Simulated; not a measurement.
# O2, a composed functional: a self-consistent calculation at fixed positions

Program: an electronic-structure code (development build), plane waves with its own PAW datasets. The cell is a crystal's, with a point defect. It was generated, and needn't be a real material.

## Input

Lengths are in Å, energies in eV and positions fractional. Keys for the starting density, mixing and convergence are left out.

```yaml
crystal:
  lattice:
    - [0.026231, 2.669143, 2.642247]
    - [2.680455, 0.074882, 2.593596]
    - [2.702886, 2.642923, 0.052451]
  atoms:
    - { symbol: O, position: [0.252466, 0.328708, 0.157544] }
    - { symbol: O, position: [0.756361, 0.739491, 0.718563] }
kpoints:
  mp_grid: { grid: [6, 6, 6], shift: [0.0, 0.5, 0.5] }
magnetization:
  spin_polarized: false
scf:
  occupations: { method: fermi_dirac }
  lower_state_search: "off"
hamiltonian:
  pseudopotentials: { kind: paw }
  xc: { exchange: { pbe: 0.9, rpbe: 0.1 }, correlation: pbe }
basis:
  ecutwfc: 420
```

## Result

- Free energy: -1123.9665 eV per cell, -561.9833 eV per atom (its zero depends on the PAW datasets)
- Energy extrapolated to zero smearing: -1123.8920 eV per cell
- Valence electrons: 12
- k-points at the start of the run: 108
- Spin: not polarised

Electrons near each atom are the smooth valence density's integral over a sphere (radii in Å: O 0.95). The spheres may overlap, only waves up to 11 Å⁻¹ are summed, and the values aren't ionic charges.

| Atom | Electrons |
|---|---|
| O 1 | 4.97 |
| O 2 | 4.97 |

Long-wave Fourier components of the smooth valence density, as its integral over the cell times exp(-iG·r), in electrons:

| h k l | d, Å | Re | Im |
|---|---|---|---|
| 1 1 1 | 3.095 | 0.64 | 0.10 |
| 1 0 0 | 3.055 | 0.10 | 0.00 |
| 0 0 1 | 3.012 | 1.47 | 0.60 |
| 0 1 0 | 2.978 | -2.24 | 0.49 |
| 0 1 1 | 2.678 | -7.43 | -1.31 |
| 1 0 1 | 2.617 | -6.84 | -2.58 |
| 1 1 0 | 2.590 | -6.96 | 1.72 |
| 1 1 2 | 1.889 | 4.39 | 2.61 |
| 2 1 1 | 1.878 | 5.12 | 0.61 |
| 1 2 1 | 1.863 | 4.70 | -0.32 |
| 1 0 -1 | 1.861 | 4.55 | -2.01 |
| 1 -1 0 | 1.855 | 4.68 | 0.88 |
| 0 1 -1 | 1.806 | 3.52 | -2.43 |
| 1 2 2 | 1.621 | -0.61 | -0.20 |

This state isn't known to be the ground state.
